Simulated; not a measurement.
# MnAs, HSE06: a self-consistent calculation at fixed positions

Program: an electronic-structure code (development build), plane waves with its own PAW datasets. The cell is a known structure type with other elements put in, at an estimated volume. It was generated, and needn't be a real material.

## Input

Lengths are in Å, energies in eV and positions fractional. Keys for the starting density, mixing and convergence are left out.

```yaml
crystal:
  lattice:
    - [0.0, 2.606891, 2.606891]
    - [2.606891, 0.0, 2.606891]
    - [2.606891, 2.606891, 0.0]
  atoms:
    - { symbol: Mn, position: [0.0, 0.0, 0.0] }
    - { symbol: As, position: [0.5, 0.5, 0.5] }
kpoints:
  mp_grid: { grid: [4, 4, 4], shift: [0, 0, 0] }
magnetization:
  spin_polarized: false
scf:
  occupations: { method: fermi_dirac, width: 0.0128 }
hamiltonian:
  pseudopotentials: { kind: paw }
  xc: hse06
basis:
  ecutwfc: 420
```

## Result

The hybrid ran on the mesh above. Its free energy and density were then corrected to a 6×6×6 mesh, by adding the change that a PBE run showed between the two meshes.

- Free energy: -8751.7265 eV per cell, -4375.8633 eV per atom (its zero depends on the PAW datasets)
- Valence electrons: 30
- k-points at the start of the run: 8
- Spin: not polarised

Electrons near each atom are the smooth valence density's integral over a sphere (radii in Å: Mn 1.40, As 1.40). The spheres may overlap, only waves up to 11 Å⁻¹ are summed, and the values aren't ionic charges.

| Atom | Electrons |
|---|---|
| Mn 1 | 14.27 |
| As 2 | 14.07 |

Long-wave Fourier components of the smooth valence density, as its integral over the cell times exp(-iG·r), in electrons:

| h k l | d, Å | Re | Im |
|---|---|---|---|
| 0 0 1 | 3.010 | 0.36 | 0.00 |
| 0 1 0 | 3.010 | 0.36 | 0.00 |
| 1 0 0 | 3.010 | 0.36 | 0.00 |
| 1 1 1 | 3.010 | 0.36 | 0.00 |
| 0 1 1 | 2.607 | 18.4 | 0.00 |
| 1 0 1 | 2.607 | 18.4 | 0.00 |
| 1 1 0 | 2.607 | 18.4 | 0.00 |
| 0 1 -1 | 1.843 | 13.4 | 0.00 |
| 1 0 -1 | 1.843 | 13.4 | 0.00 |
| 1 1 2 | 1.843 | 13.4 | 0.00 |
| 1 2 1 | 1.843 | 13.4 | 0.00 |
| 1 -1 0 | 1.843 | 13.4 | 0.00 |
| 2 1 1 | 1.843 | 13.4 | 0.00 |
| 0 1 2 | 1.572 | 0.20 | 0.00 |

This state isn't known to be the ground state.
